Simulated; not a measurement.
# WSr2O6Co, PBE: a self-consistent calculation at fixed positions

Program: an electronic-structure code (development build), plane waves with its own PAW datasets. The cell is strained, with displaced atoms. It was generated, and needn't be a real material.

## Input

Lengths are in Å, energies in eV and positions fractional. Keys for the starting density, mixing and convergence are left out.

```yaml
crystal:
  lattice:
    - [-0.007722, 4.087241, 4.090352]
    - [4.092421, -0.02446, 4.107091]
    - [4.04198, 4.053539, 0.025981]
  atoms:
    - { symbol: W, position: [0.9761, 0.990956, 0.048264] }
    - { symbol: Sr, position: [0.283558, 0.244464, 0.256748] }
    - { symbol: Sr, position: [0.707469, 0.717444, 0.822552] }
    - { symbol: O, position: [0.731671, 0.253706, 0.307715] }
    - { symbol: O, position: [0.308352, 0.734823, 0.231196] }
    - { symbol: O, position: [0.239553, 0.773105, 0.737908] }
    - { symbol: O, position: [0.735577, 0.262079, 0.74973] }
    - { symbol: O, position: [0.306362, 0.262011, 0.713124] }
    - { symbol: O, position: [0.779637, 0.761909, 0.205946] }
    - { symbol: Co, position: [0.472599, 0.520543, 0.504801] }
kpoints:
  mp_grid: { grid: [4, 4, 4], shift: [0.5, 0.0, 0.5] }
magnetization:
  spin_polarized: false
scf:
  occupations: { method: fermi_dirac }
  lower_state_search: "off"
hamiltonian:
  pseudopotentials: { kind: paw }
  xc: pbe
basis:
  ecutwfc: 420
```

## Result

- Free energy: -26007.6930 eV per cell, -2600.7693 eV per atom (its zero depends on the PAW datasets)
- Energy extrapolated to zero smearing: -26007.5995 eV per cell
- Valence electrons: 87
- k-points at the start of the run: 32
- Spin: not polarised

Electrons near each atom are the smooth valence density's integral over a sphere (radii in Å: W 1.40, Sr 1.40, O 0.95, Co 1.39). The spheres may overlap, only waves up to 11 Å⁻¹ are summed, and the values aren't ionic charges.

| Atom | Electrons |
|---|---|
| W 1 | 12.64 |
| Sr 2 | 7.98 |
| Sr 3 | 8.08 |
| O 4 | 5.61 |
| O 5 | 5.70 |
| O 6 | 5.61 |
| O 7 | 5.57 |
| O 8 | 5.64 |
| O 9 | 5.78 |
| Co 10 | 17.75 |

Long-wave Fourier components of the smooth valence density, as its integral over the cell times exp(-iG·r), in electrons:

| h k l | d, Å | Re | Im |
|---|---|---|---|
| 0 1 0 | 4.746 | -5.76 | 2.16 |
| 1 0 0 | 4.720 | -11.2 | -0.59 |
| 1 1 1 | 4.708 | -6.37 | -1.00 |
| 0 0 1 | 4.668 | -3.65 | -2.61 |
| 1 1 0 | 4.086 | 22.4 | 3.04 |
| 1 0 1 | 4.082 | 21.2 | 3.45 |
| 0 1 1 | 4.071 | 21.1 | 1.98 |
| 1 -1 0 | 2.903 | 18.9 | 1.52 |
| 1 2 1 | 2.899 | 19.4 | 1.35 |
| 2 1 1 | 2.891 | 19.5 | 6.46 |
| 0 1 -1 | 2.884 | 17.7 | 8.07 |
| 1 0 -1 | 2.869 | 18.0 | 8.43 |
| 1 1 2 | 2.862 | 18.5 | -2.12 |
| 0 2 1 | 2.472 | -6.77 | 1.80 |

This state isn't known to be the ground state.
